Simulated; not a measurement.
# Li2N2O6, PBE: a self-consistent calculation at fixed positions

Program: an electronic-structure code (development build), plane waves with its own PAW datasets. The cell is a slab in vacuum. It was generated, and needn't be a real material.

## Input

Lengths are in Å, energies in eV and positions fractional. Keys for the starting density, mixing and convergence are left out.

```yaml
crystal:
  lattice:
    - [4.715844, 0.0, 0.0]
    - [-2.321908, 4.066756, 0.0]
    - [0.0, 0.0, 21.3755663]
  atoms:
    - { symbol: Li, position: [0.960171, 0.040259, 0.4091572] }
    - { symbol: Li, position: [0.29184, 0.713122, 0.52682874] }
    - { symbol: "N", position: [0.944624, 0.021564, 0.58917054] }
    - { symbol: "N", position: [0.605495, 0.361871, 0.47059138] }
    - { symbol: O, position: [0.451399, 0.044094, 0.58921351] }
    - { symbol: O, position: [0.960183, 0.544367, 0.5908428] }
    - { symbol: O, position: [0.477459, 0.56015, 0.58094928] }
    - { symbol: O, position: [0.139047, 0.400762, 0.47127599] }
    - { symbol: O, position: [0.610122, 0.862372, 0.4679211] }
    - { symbol: O, position: [0.089536, 0.859252, 0.46592432] }
kpoints:
  mp_grid: { grid: [5, 5, 1], shift: [0.0, 0.0, 0.0] }
magnetization:
  spin_polarized: false
scf:
  occupations: { method: fermi_dirac }
hamiltonian:
  pseudopotentials: { kind: paw }
  xc: pbe
basis:
  ecutwfc: 420
efield:
  axis: 3
  dipole_correction: true
```

## Result

- Free energy: -4549.2109 eV per cell, -454.9211 eV per atom (its zero depends on the PAW datasets)
- Energy extrapolated to zero smearing: -4549.0012 eV per cell
- Valence electrons: 52
- k-points at the start of the run: 13
- Spin: not polarised

Electrons near each atom are the smooth valence density's integral over a sphere (radii in Å: Li 1.40, N 1.02, O 0.95). The spheres may overlap, only waves up to 11 Å⁻¹ are summed, and the values aren't ionic charges.

| Atom | Electrons |
|---|---|
| Li 1 | 3.74 |
| Li 2 | 5.46 |
| N 3 | 3.90 |
| N 4 | 3.97 |
| O 5 | 5.13 |
| O 6 | 5.12 |
| O 7 | 5.14 |
| O 8 | 5.26 |
| O 9 | 5.26 |
| O 10 | 5.28 |

Long-wave Fourier components of the smooth valence density, as the integral over the cell of the density times exp(-iG·r), in electrons:

| h k l | d, Å | Re | Im |
|---|---|---|---|
| 0 0 1 | 21.376 | -47.3 | 6.51 |
| 0 0 2 | 10.688 | 34.7 | -9.75 |
| 0 0 3 | 7.125 | -18.4 | 7.91 |
| 0 0 4 | 5.344 | 3.12 | -1.30 |
| 0 0 5 | 4.275 | 7.29 | -7.90 |
| 1 0 0 | 4.095 | 0.72 | -2.31 |
| 0 1 0 | 4.067 | 0.51 | 4.89 |
| 1 -1 0 | 4.064 | -0.62 | 2.25 |
| 1 0 1 | 4.022 | -0.24 | 0.63 |
| 1 0 -1 | 4.022 | -0.69 | 4.18 |
| 0 1 1 | 3.995 | -0.95 | -6.30 |
| 0 1 -1 | 3.995 | 0.48 | -3.04 |
| 1 -1 1 | 3.993 | 1.80 | -4.35 |
| 1 -1 -1 | 3.993 | -0.59 | -0.29 |

This state isn't known to be the ground state.
